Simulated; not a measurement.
# H8N4Ca4, a composed functional: a self-consistent calculation at fixed positions

Program: an electronic-structure code (development build), plane waves with its own PAW datasets. The cell is a known structure type with other elements put in, then strained and with its atoms displaced. It was generated, and needn't be a real material.

## Input

Lengths are in Å, energies in eV and positions fractional. Keys for the starting density, mixing and convergence are left out.

```yaml
crystal:
  lattice:
    - [-4.620718, -0.009441, 4.170438]
    - [4.621985, 0.002418, 4.171844]
    - [0.007561, 5.39466, 4.166586]
  atoms:
    - { symbol: H, position: [0.333115, 0.415579, 0.877265] }
    - { symbol: H, position: [0.300571, 0.218962, 0.110981] }
    - { symbol: H, position: [0.587663, 0.665736, 0.118999] }
    - { symbol: H, position: [0.788743, 0.702611, 0.882509] }
    - { symbol: H, position: [0.425386, 0.843498, 0.606363] }
    - { symbol: H, position: [0.45857, 0.034124, 0.379712] }
    - { symbol: H, position: [0.159516, 0.586922, 0.389915] }
    - { symbol: H, position: [0.973482, 0.542608, 0.616494] }
    - { symbol: "N", position: [0.235268, 0.233434, 0.00244] }
    - { symbol: "N", position: [0.764857, 0.766827, 0.993441] }
    - { symbol: "N", position: [0.507857, 0.014543, 0.494929] }
    - { symbol: "N", position: [0.985616, 0.477142, 0.499567] }
    - { symbol: Ca, position: [0.855771, 0.852929, 0.284111] }
    - { symbol: Ca, position: [0.143104, 0.14514, 0.711826] }
    - { symbol: Ca, position: [0.891601, 0.392671, 0.213074] }
    - { symbol: Ca, position: [0.610454, 0.107096, 0.783834] }
kpoints:
  mp_grid: { grid: [4, 4, 4], shift: [0.0, 0.0, 0.0] }
magnetization:
  spin_polarized: false
scf:
  occupations: { method: fermi_dirac, width: 0.0158 }
  lower_state_search: "off"
hamiltonian:
  pseudopotentials: { kind: paw }
  xc: { exchange: r2scan, correlation: pbe }
basis:
  ecutwfc: 500
```

## Result

- Free energy: -8959.1917 eV per cell, -559.9495 eV per atom (its zero depends on the PAW datasets)
- Energy extrapolated to zero smearing: -8959.1896 eV per cell
- Valence electrons: 68
- k-points at the start of the run: 36
- Spin: not polarised

Electrons near each atom are the smooth valence density's integral over a sphere (radii in Å: H 0.66, N 1.02, Ca 1.40). The spheres may overlap, only waves up to 11 Å⁻¹ are summed, and the values aren't ionic charges.

| Atom | Electrons |
|---|---|
| H 1 | 0.98 |
| H 2 | 1.09 |
| H 3 | 1.01 |
| H 4 | 1.09 |
| H 5 | 1.14 |
| H 6 | 1.18 |
| H 7 | 1.04 |
| H 8 | 0.98 |
| N 9 | 5.38 |
| N 10 | 5.40 |
| N 11 | 5.50 |
| N 12 | 5.37 |
| Ca 13 | 8.47 |
| Ca 14 | 8.48 |
| Ca 15 | 8.48 |
| Ca 16 | 8.47 |

Long-wave Fourier components of the smooth valence density, as its integral over the cell times exp(-iG·r), in electrons:

| h k l | d, Å | Re | Im |
|---|---|---|---|
| 0 0 1 | 5.398 | -0.14 | -0.03 |
| 1 0 0 | 5.378 | 9.32 | 9.41 |
| 0 1 1 | 5.373 | 9.37 | 9.56 |
| 0 1 0 | 5.371 | 9.24 | -9.56 |
| 1 0 1 | 5.364 | 9.32 | -8.61 |
| 1 -1 0 | 4.621 | -0.06 | 0.14 |
| 1 1 1 | 4.171 | -0.06 | 0.65 |
| 1 -1 -1 | 3.515 | 13.8 | -0.31 |
| 1 -1 1 | 3.506 | 13.0 | 0.14 |
| 1 1 0 | 3.303 | -22.8 | -0.27 |
| 1 1 2 | 3.298 | -22.6 | -0.90 |
| 1 0 -1 | 3.115 | -9.33 | 9.74 |
| 0 1 2 | 3.112 | -10.1 | 9.45 |
| 0 1 -1 | 3.111 | -9.67 | -9.33 |

This state isn't known to be the ground state.
